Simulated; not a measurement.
# PrCd, HSE06: a self-consistent calculation at fixed positions

Program: an electronic-structure code (development build), plane waves with its own PAW datasets. The cell is a known structure type with other elements put in, at an estimated volume. It was generated, and needn't be a real material.

## Input

Lengths are in Å, energies in eV and positions fractional. Keys for the starting density, mixing and convergence are left out.

```yaml
crystal:
  lattice:
    - [3.901334, 0.0, 0.0]
    - [0.0, 3.901334, 0.0]
    - [0.0, 0.0, 3.901334]
  atoms:
    - { symbol: Pr, position: [0.5, 0.5, 0.5] }
    - { symbol: Cd, position: [0.0, 0.0, 0.0] }
kpoints:
  mp_grid: { grid: [3, 3, 3], shift: [0, 0, 0] }
magnetization:
  spin_polarized: false
scf:
  occupations: { method: fermi_dirac, width: 0.0148 }
hamiltonian:
  pseudopotentials: { kind: paw }
  xc: hse06
basis:
  ecutwfc: 420
```

## Result

The hybrid ran on the mesh above. Its free energy and density were then corrected to a 5×5×5 mesh, by adding the change that a PBE run showed between the two meshes.

- Free energy: -15194.8205 eV per cell, -7597.4103 eV per atom (its zero depends on the PAW datasets)
- Valence electrons: 33
- Spin: not polarised

Electrons near each atom are the smooth valence density's integral over a sphere (radii in Å: Pr 1.40, Cd 1.40). The spheres may overlap, only waves up to 11 Å⁻¹ are summed, and the values aren't ionic charges.

| Atom | Electrons |
|---|---|
| Pr 1 | 10.30 |
| Cd 2 | 18.78 |

Long-wave Fourier components of the smooth valence density, as its integral over the cell times exp(-iG·r), in electrons:

| h k l | d, Å | Re | Im |
|---|---|---|---|
| 0 0 1 | 3.901 | 8.16 | 0.00 |
| 0 1 0 | 3.901 | 8.16 | 0.00 |
| 1 0 0 | 3.901 | 8.16 | 0.00 |
| 0 1 1 | 2.759 | 17.5 | 0.00 |
| 0 1 -1 | 2.759 | 17.5 | 0.00 |
| 1 0 1 | 2.759 | 17.5 | 0.00 |
| 1 0 -1 | 2.759 | 17.5 | 0.00 |
| 1 1 0 | 2.759 | 17.5 | 0.00 |
| 1 -1 0 | 2.759 | 17.5 | 0.00 |
| 1 1 1 | 2.252 | 7.09 | 0.00 |
| 1 1 -1 | 2.252 | 7.06 | 0.00 |
| 1 -1 1 | 2.252 | 7.09 | 0.00 |
| 1 -1 -1 | 2.252 | 7.09 | 0.00 |
| 0 0 2 | 1.951 | 11.1 | 0.00 |

A later search on this cell and these settings reached a state 177 meV per atom lower, so the state above isn't the ground state.
